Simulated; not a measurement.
# Cl4Au4, PBE: a self-consistent calculation at fixed positions

Program: an electronic-structure code (development build), plane waves with its own PAW datasets. The cell is a known structure type with other elements put in, then strained and with its atoms displaced. It was generated, and needn't be a real material.

## Input

Lengths are in Å, energies in eV and positions fractional. Keys for the starting density, mixing and convergence are left out.

```yaml
crystal:
  lattice:
    - [4.084596, 0.000516, 0.076355]
    - [0.000516, 4.106886, -0.002748]
    - [0.215878, -0.007768, 11.053195]
  atoms:
    - { symbol: Cl, position: [0.238608, 0.271558, 0.159991] }
    - { symbol: Cl, position: [0.277014, 0.233145, 0.668211] }
    - { symbol: Cl, position: [0.70652, 0.75027, 0.339619] }
    - { symbol: Cl, position: [0.736265, 0.750036, 0.838709] }
    - { symbol: Au, position: [0.017393, 0.013539, 0.996842] }
    - { symbol: Au, position: [0.530987, 0.006802, 0.501124] }
    - { symbol: Au, position: [0.501602, 0.495306, 0.003146] }
    - { symbol: Au, position: [0.005972, 0.511105, 0.494336] }
kpoints:
  mp_grid: { grid: [5, 5, 2], shift: [0.0, 0.0, 0.0] }
magnetization:
  spin_polarized: false
scf:
  occupations: { method: fermi_dirac, width: 0.0109 }
  lower_state_search: "off"
hamiltonian:
  pseudopotentials: { kind: paw }
  xc: pbe
basis:
  ecutwfc: 420
```

## Result

- Free energy: -56916.0298 eV per cell, -7114.5037 eV per atom (its zero depends on the PAW datasets)
- Energy extrapolated to zero smearing: -56916.0298 eV per cell
- Valence electrons: 104
- k-points at the start of the run: 26
- Spin: not polarised

Electrons near each atom are the smooth valence density's integral over a sphere (radii in Å: Cl 1.28, Au 1.40). The spheres may overlap, only waves up to 11 Å⁻¹ are summed, and the values aren't ionic charges.

| Atom | Electrons |
|---|---|
| Cl 1 | 6.40 |
| Cl 2 | 6.25 |
| Cl 3 | 6.40 |
| Cl 4 | 6.30 |
| Au 5 | 17.90 |
| Au 6 | 18.08 |
| Au 7 | 18.05 |
| Au 8 | 17.81 |

Long-wave Fourier components of the smooth valence density, as the integral over the cell of the density times exp(-iG·r), in electrons:

| h k l | d, Å | Re | Im |
|---|---|---|---|
| 0 0 1 | 11.047 | 0.27 | -0.30 |
| 0 0 2 | 5.524 | 54.6 | 1.14 |
| 0 1 0 | 4.107 | -0.16 | -1.20 |
| 1 0 0 | 4.082 | -1.95 | 0.69 |
| 1 0 1 | 3.878 | 0.60 | -4.03 |
| 0 1 -1 | 3.851 | -0.79 | -4.25 |
| 0 1 1 | 3.848 | -0.43 | -0.13 |
| 1 0 -1 | 3.783 | 0.71 | -3.41 |
| 0 0 3 | 3.682 | 0.08 | -1.93 |
| 1 0 2 | 3.345 | -12.7 | 2.17 |
| 0 1 -2 | 3.298 | 13.8 | -0.90 |
| 0 1 2 | 3.294 | -13.8 | -0.81 |
| 1 0 -2 | 3.225 | 14.1 | -0.07 |
| 1 1 0 | 2.896 | -12.6 | 1.17 |

This state isn't known to be the ground state.
